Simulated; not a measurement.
# NiBa7F16, LDA +U: a self-consistent calculation at fixed positions

Program: an electronic-structure code (development build), plane waves with its own PAW datasets. The cell is a crystal's, with a point defect. It was generated, and needn't be a real material.

## Input

Lengths are in Å, energies in eV and positions fractional. Keys for the starting density, mixing and convergence are left out.

```yaml
crystal:
  lattice:
    - [0.0, 6.24349411, 6.24349411]
    - [6.24349411, 0.0, 6.24349411]
    - [6.24349411, 6.24349411, 0.0]
  atoms:
    - { symbol: Ni, position: [0.0, 0.0, 0.0], spin: 2.0 }
    - { symbol: Ba, position: [0.0, 0.0, 0.5] }
    - { symbol: Ba, position: [0.0, 0.5, 0.0] }
    - { symbol: Ba, position: [0.0, 0.5, 0.5] }
    - { symbol: Ba, position: [0.5, 0.0, 0.0] }
    - { symbol: Ba, position: [0.5, 0.0, 0.5] }
    - { symbol: Ba, position: [0.5, 0.5, 0.0] }
    - { symbol: Ba, position: [0.5, 0.5, 0.5] }
    - { symbol: F, position: [0.130416044, 0.130416044, 0.130416044] }
    - { symbol: F, position: [0.130416044, 0.130416044, 0.608751867] }
    - { symbol: F, position: [0.130416044, 0.608751867, 0.130416044] }
    - { symbol: F, position: [0.125, 0.625, 0.625] }
    - { symbol: F, position: [0.608751867, 0.130416044, 0.130416044] }
    - { symbol: F, position: [0.625, 0.125, 0.625] }
    - { symbol: F, position: [0.625, 0.625, 0.125] }
    - { symbol: F, position: [0.625, 0.625, 0.625] }
    - { symbol: F, position: [0.375, 0.375, 0.375] }
    - { symbol: F, position: [0.375, 0.375, 0.875] }
    - { symbol: F, position: [0.375, 0.875, 0.375] }
    - { symbol: F, position: [0.391248133, 0.869583956, 0.869583956] }
    - { symbol: F, position: [0.875, 0.375, 0.375] }
    - { symbol: F, position: [0.869583956, 0.391248133, 0.869583956] }
    - { symbol: F, position: [0.869583956, 0.869583956, 0.391248133] }
    - { symbol: F, position: [0.869583956, 0.869583956, 0.869583956] }
kpoints:
  mp_grid: { grid: [3, 3, 3], shift: [0.0, 0.0, 0.0] }
magnetization:
  spin_polarized: true
scf:
  occupations: { method: fermi_dirac }
hamiltonian:
  pseudopotentials: { kind: paw }
  xc: lda
  hubbard:
    projectors: all-electron-ortho-atomic
    sites: [{ species: Ni, l: d, u_eff: 6.27 }]
basis:
  ecutwfc: 420
```

## Result

- Free energy: -58966.2129 eV per cell, -2456.9255 eV per atom (its zero depends on the PAW datasets)
- Energy extrapolated to zero smearing: -58966.1932 eV per cell
- Valence electrons: 200
- k-points at the start of the run: 14 (the crystal's symmetry wasn't imposed)
- Spin: collinear
- Total spin moment of the cell: about 2.0 μB

Electrons near each atom are the smooth valence density's integral over a sphere (radii in Å: Ni 1.38, Ba 1.40, F 0.96). The spheres may overlap, only waves up to 11 Å⁻¹ are summed, and the values aren't ionic charges. The spin moments are the program's own, from other spheres that don't overlap.

| Atom | Electrons | Spin moment, μB |
|---|---|---|
| Ni 1 | 16.16 | 1.85 |
| Ba 2 | 7.35 | 0.00 |
| Ba 3 | 7.35 | 0.00 |
| Ba 4 | 7.34 | 0.00 |
| Ba 5 | 7.34 | 0.00 |
| Ba 6 | 7.35 | 0.00 |
| Ba 7 | 7.35 | 0.00 |
| Ba 8 | 7.33 | 0.00 |
| F 9 | 6.63 | 0.02 |
| F 10 | 6.63 | 0.00 |
| F 11 | 6.63 | 0.00 |
| F 12 | 6.66 | 0.00 |
| F 13 | 6.63 | 0.02 |
| F 14 | 6.66 | 0.00 |
| F 15 | 6.66 | 0.00 |
| F 16 | 6.66 | 0.00 |
| F 17 | 6.66 | 0.00 |
| F 18 | 6.66 | 0.00 |
| F 19 | 6.66 | 0.00 |
| F 20 | 6.63 | 0.02 |
| F 21 | 6.66 | 0.00 |
| F 22 | 6.63 | 0.00 |
| F 23 | 6.63 | 0.00 |
| F 24 | 6.63 | 0.02 |

Eigenvalues of the Hubbard occupation matrices (spin up; spin down):

- Ni 1 3d: 1.00 1.00 1.00 1.00 1.00; 0.05 0.11 1.00 1.00 1.00

Long-wave Fourier components of the smooth valence density, as its integral over the cell times exp(-iG·r), in electrons:

| h k l | d, Å | Re | Im |
|---|---|---|---|
| 0 1 0 | 7.209 | 6.66 | 0.00 |
| 1 0 0 | 7.209 | 6.68 | 0.00 |
| 0 0 1 | 7.209 | 6.66 | 0.00 |
| 1 1 1 | 7.209 | 6.68 | 0.00 |
| 0 1 1 | 6.244 | 5.14 | 0.00 |
| 1 0 1 | 6.244 | 5.14 | 0.00 |
| 1 1 0 | 6.244 | 5.14 | 0.00 |
| 0 1 -1 | 4.415 | 9.50 | 0.00 |
| 1 0 -1 | 4.415 | 9.52 | 0.00 |
| 1 1 2 | 4.415 | 9.52 | 0.00 |
| 1 2 1 | 4.415 | 9.52 | 0.00 |
| 1 -1 0 | 4.415 | 9.52 | 0.00 |
| 2 1 1 | 4.415 | 9.54 | 0.00 |
| 0 2 1 | 3.765 | 9.20 | 0.00 |

This state isn't known to be the ground state.
